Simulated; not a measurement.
# F6TiK2, r2SCAN +U: a self-consistent calculation at fixed positions

Program: an electronic-structure code (development build), plane waves with its own PAW datasets. The cell matches entry 2310962 of the Crystallography Open Database, at 0.976 times its volume per atom.

## Input

Lengths are in Å, energies in eV and positions fractional. Keys for the starting density, mixing and convergence are left out.

```yaml
crystal:
  lattice:
    - [5.667986, 0.0, 0.0]
    - [-2.833993, 4.908625, 0.0]
    - [0.0, 0.0, 4.617698]
  atoms:
    - { symbol: F, position: [0.156, 0.844, 0.244] }
    - { symbol: F, position: [0.156, 0.312, 0.244] }
    - { symbol: F, position: [0.688, 0.844, 0.244] }
    - { symbol: F, position: [0.844, 0.156, 0.756] }
    - { symbol: F, position: [0.312, 0.156, 0.756] }
    - { symbol: F, position: [0.844, 0.688, 0.756] }
    - { symbol: Ti, position: [0.0, 0.0, 0.0] }
    - { symbol: K, position: [0.3333, 0.6667, 0.7] }
    - { symbol: K, position: [0.6667, 0.3333, 0.3] }
kpoints:
  mp_grid: { grid: [4, 4, 4], shift: [0.0, 0.0, 0.5] }
magnetization:
  spin_polarized: false
scf:
  occupations: { method: fermi_dirac }
hamiltonian:
  pseudopotentials: { kind: paw }
  xc: r2scan
  hubbard:
    projectors: all-electron-ortho-atomic
    sites: [{ species: Ti, l: d, u_eff: 2.37 }]
    double_counting: amf
basis:
  ecutwfc: 500
```

## Result

- Free energy: -10462.1220 eV per cell, -1162.4580 eV per atom (its zero depends on the PAW datasets)
- Energy extrapolated to zero smearing: -10462.1220 eV per cell
- Valence electrons: 72
- k-points at the start of the run: 20
- Spin: not polarised

Electrons near each atom are the smooth valence density's integral over a sphere (radii in Å: F 0.96, Ti 1.40, K 1.40). The spheres may overlap, only waves up to 11 Å⁻¹ are summed, and the values aren't ionic charges.

| Atom | Electrons |
|---|---|
| F 1 | 6.74 |
| F 2 | 6.74 |
| F 3 | 6.74 |
| F 4 | 6.74 |
| F 5 | 6.74 |
| F 6 | 6.74 |
| Ti 7 | 12.07 |
| K 8 | 7.83 |
| K 9 | 7.83 |

Eigenvalues of the Hubbard occupation matrices (for one spin):

- Ti 7 3d: 0.16 0.16 0.16 0.26 0.26

Long-wave Fourier components of the smooth valence density, as its integral over the cell times exp(-iG·r), in electrons:

| h k l | d, Å | Re | Im |
|---|---|---|---|
| 0 1 0 | 4.909 | 11.9 | 0.00 |
| 1 0 0 | 4.909 | 11.9 | 0.00 |
| 1 -1 0 | 4.909 | 11.9 | 0.00 |
| 0 0 1 | 4.618 | 6.32 | 0.00 |
| 0 1 1 | 3.363 | 9.04 | 0.00 |
| 0 1 -1 | 3.363 | 10.2 | 0.00 |
| 1 0 1 | 3.363 | 10.2 | 0.00 |
| 1 0 -1 | 3.363 | 9.04 | 0.00 |
| 1 -1 1 | 3.363 | 9.04 | 0.00 |
| 1 -1 -1 | 3.363 | 10.2 | 0.00 |
| 1 1 0 | 2.834 | 6.06 | 0.00 |
| 1 -2 0 | 2.834 | 6.06 | 0.00 |
| 2 -1 0 | 2.834 | 6.06 | 0.00 |
| 0 2 0 | 2.454 | -12.4 | 0.00 |

This state isn't known to be the ground state.
